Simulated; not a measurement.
# WNa2Cl6, r2SCAN: a self-consistent calculation at fixed positions

Program: an electronic-structure code (development build), plane waves with its own PAW datasets. The cell is a known structure type with other elements put in, at an estimated volume. It was generated, and needn't be a real material.

## Input

Lengths are in Å, energies in eV and positions fractional. Keys for the starting density, mixing and convergence are left out.

```yaml
crystal:
  lattice:
    - [0.0, 4.662843, 4.662843]
    - [4.662843, 0.0, 4.662843]
    - [4.662843, 4.662843, 0.0]
  atoms:
    - { symbol: W, position: [0.0, 0.0, 0.0] }
    - { symbol: Na, position: [0.25, 0.25, 0.25] }
    - { symbol: Na, position: [0.75, 0.75, 0.75] }
    - { symbol: Cl, position: [0.237, 0.763, 0.763] }
    - { symbol: Cl, position: [0.763, 0.237, 0.763] }
    - { symbol: Cl, position: [0.763, 0.237, 0.237] }
    - { symbol: Cl, position: [0.237, 0.763, 0.237] }
    - { symbol: Cl, position: [0.763, 0.763, 0.237] }
    - { symbol: Cl, position: [0.237, 0.237, 0.763] }
kpoints:
  mp_grid: { grid: [4, 4, 4], shift: [0.0, 0.0, 0.0] }
magnetization:
  spin_polarized: false
scf:
  occupations: { method: cold, width: 0.0683 }
  lower_state_search: "off"
hamiltonian:
  pseudopotentials: { kind: paw }
  xc: r2scan
basis:
  ecutwfc: 500
```

## Result

- Free energy: -19886.3992 eV per cell, -2209.5999 eV per atom (its zero depends on the PAW datasets)
- Energy extrapolated to zero smearing: -19886.4021 eV per cell
- Valence electrons: 74
- k-points at the start of the run: 8
- Spin: not polarised

Electrons near each atom are the smooth valence density's integral over a sphere (radii in Å: W 1.40, Na 1.40, Cl 1.28). The spheres may overlap, only waves up to 11 Å⁻¹ are summed, and the values aren't ionic charges.

| Atom | Electrons |
|---|---|
| W 1 | 13.29 |
| Na 2 | 8.08 |
| Na 3 | 8.08 |
| Cl 4 | 6.40 |
| Cl 5 | 6.40 |
| Cl 6 | 6.40 |
| Cl 7 | 6.40 |
| Cl 8 | 6.40 |
| Cl 9 | 6.40 |

Long-wave Fourier components of the smooth valence density, as its integral over the cell times exp(-iG·r), in electrons:

| h k l | d, Å | Re | Im |
|---|---|---|---|
| 0 0 1 | 5.384 | 13.9 | 0.00 |
| 0 1 0 | 5.384 | 13.9 | 0.00 |
| 1 0 0 | 5.384 | 13.9 | 0.00 |
| 1 1 1 | 5.384 | 13.9 | 0.00 |
| 0 1 1 | 4.663 | 5.97 | 0.00 |
| 1 0 1 | 4.663 | 5.97 | 0.00 |
| 1 1 0 | 4.663 | 5.97 | 0.00 |
| 0 1 -1 | 3.297 | 13.9 | 0.00 |
| 1 0 -1 | 3.297 | 13.9 | 0.00 |
| 1 1 2 | 3.297 | 13.9 | 0.00 |
| 1 2 1 | 3.297 | 13.9 | 0.00 |
| 1 -1 0 | 3.297 | 13.9 | 0.00 |
| 2 1 1 | 3.297 | 13.9 | 0.00 |
| 0 1 2 | 2.812 | 6.28 | 0.00 |

This state isn't known to be the ground state.
